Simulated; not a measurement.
# W, PBE: a self-consistent calculation at fixed positions

Program: an electronic-structure code (development build), plane waves with its own PAW datasets. The cell matches entry 9006490 of the Crystallography Open Database, at 1.039 times its volume per atom.

## Input

Lengths are in Å, energies in eV and positions fractional. Keys for the starting density, mixing and convergence are left out.

```yaml
crystal:
  lattice:
    - [-1.609232, 1.609232, 1.609232]
    - [1.609232, -1.609232, 1.609232]
    - [1.609232, 1.609232, -1.609232]
  atoms:
    - { symbol: W, position: [0.0, 0.0, 0.0] }
kpoints:
  mp_grid: { grid: [8, 8, 8], shift: [0.5, 0.5, 0.5] }
magnetization:
  spin_polarized: false
scf:
  occupations: { method: fermi_dirac }
  lower_state_search: "off"
hamiltonian:
  pseudopotentials: { kind: paw }
  xc: pbe
basis:
  ecutwfc: 420
```

## Result

- Free energy: -10384.8132 eV per cell, -10384.8132 eV per atom (its zero depends on the PAW datasets)
- Energy extrapolated to zero smearing: -10384.8018 eV per cell
- Valence electrons: 14
- k-points at the start of the run: 26
- Spin: not polarised

Electrons near each atom are the smooth valence density's integral over a sphere (radii in Å: W 1.40). The spheres may overlap, only waves up to 11 Å⁻¹ are summed, and the values aren't ionic charges.

| Atom | Electrons |
|---|---|
| W 1 | 12.54 |

Long-wave Fourier components of the smooth valence density, as its integral over the cell times exp(-iG·r), in electrons:

| h k l | d, Å | Re | Im |
|---|---|---|---|
| 0 1 -1 | 2.276 | 4.91 | 0.00 |
| 1 0 0 | 2.276 | 4.91 | 0.00 |
| 0 0 1 | 2.276 | 4.91 | 0.00 |
| 0 1 0 | 2.276 | 4.91 | 0.00 |
| 1 0 -1 | 2.276 | 4.91 | 0.00 |
| 1 -1 0 | 2.276 | 4.91 | 0.00 |
| 1 1 -1 | 1.609 | 2.25 | 0.00 |
| 1 -1 1 | 1.609 | 2.25 | 0.00 |
| 1 -1 -1 | 1.609 | 2.25 | 0.00 |
| 0 1 1 | 1.314 | 1.10 | 0.00 |
| 0 1 -2 | 1.314 | 1.10 | 0.00 |
| 0 2 -1 | 1.314 | 1.10 | 0.00 |
| 1 0 1 | 1.314 | 1.10 | 0.00 |
| 1 1 0 | 1.314 | 1.10 | 0.00 |

This state isn't known to be the ground state.
